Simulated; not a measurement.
# Pr2Te2, PBE: a self-consistent calculation at fixed positions

Program: an electronic-structure code (development build), plane waves with its own PAW datasets. The cell matches entry 9008705 of the Crystallography Open Database, at 1.021 times its volume per atom.

## Input

Lengths are in Å, energies in eV and positions fractional. Keys for the starting density, mixing and convergence are left out.

```yaml
crystal:
  lattice:
    - [3.17597572, 3.17597572, 6.35195144]
    - [6.35195144, 3.17597572, 3.17597572]
    - [3.17597572, 6.35195144, 3.17597572]
  atoms:
    - { symbol: Pr, position: [0.0, 0.0, 0.0], spin: 2.0 }
    - { symbol: Pr, position: [0.5, 0.5, 0.5], spin: 2.0 }
    - { symbol: Te, position: [0.25, 0.25, 0.25], spin: 0.0 }
    - { symbol: Te, position: [0.75, 0.75, 0.75], spin: 0.0 }
kpoints:
  mp_grid: { grid: [5, 5, 5], shift: [0.0, 0.0, 0.0] }
magnetization:
  spin_polarized: true
scf:
  occupations: { method: gaussian, width: 0.021 }
hamiltonian:
  pseudopotentials: { kind: paw }
  xc: pbe
basis:
  ecutwfc: 420
```

## Result

- Free energy: -27835.1867 eV per cell, -6958.7967 eV per atom (its zero depends on the PAW datasets)
- Energy extrapolated to zero smearing: -27835.1858 eV per cell
- Valence electrons: 58
- k-points at the start of the run: 63 (the crystal's symmetry wasn't imposed)
- Spin: collinear
- Total spin moment of the cell: about 5.3 μB

Electrons near each atom are the smooth valence density's integral over a sphere (radii in Å: Pr 1.40, Te 1.40). The spheres may overlap, only waves up to 11 Å⁻¹ are summed, and the values aren't ionic charges. The spin moments are the program's own, from other spheres that don't overlap.

| Atom | Electrons | Spin moment, μB |
|---|---|---|
| Pr 1 | 10.48 | 2.41 |
| Pr 2 | 10.48 | 2.41 |
| Te 3 | 14.28 | -0.03 |
| Te 4 | 14.28 | -0.03 |

Long-wave Fourier components of the smooth valence density, as its integral over the cell times exp(-iG·r), in electrons:

| h k l | d, Å | Re | Im |
|---|---|---|---|
| 0 1 1 | 3.667 | -7.64 | 0.00 |
| 1 0 1 | 3.667 | -7.64 | 0.00 |
| 1 1 0 | 3.667 | -7.64 | 0.00 |
| 2 2 2 | 3.667 | -7.63 | 0.00 |
| 1 2 1 | 3.176 | 32.0 | 0.00 |
| 1 1 2 | 3.176 | 32.0 | 0.00 |
| 2 1 1 | 3.176 | 32.0 | 0.00 |
| 3 2 3 | 2.246 | 20.7 | 0.00 |
| 0 1 -1 | 2.246 | 20.7 | 0.00 |
| 1 -1 0 | 2.246 | 20.7 | 0.00 |
| 3 3 2 | 2.246 | 20.7 | 0.00 |
| 1 0 -1 | 2.246 | 20.7 | 0.00 |
| 2 3 3 | 2.246 | 20.7 | 0.00 |
| 3 1 2 | 1.915 | -6.70 | 0.00 |

This state isn't known to be the ground state. An open f shell has many self-consistent states, and a run often ends in a higher one.
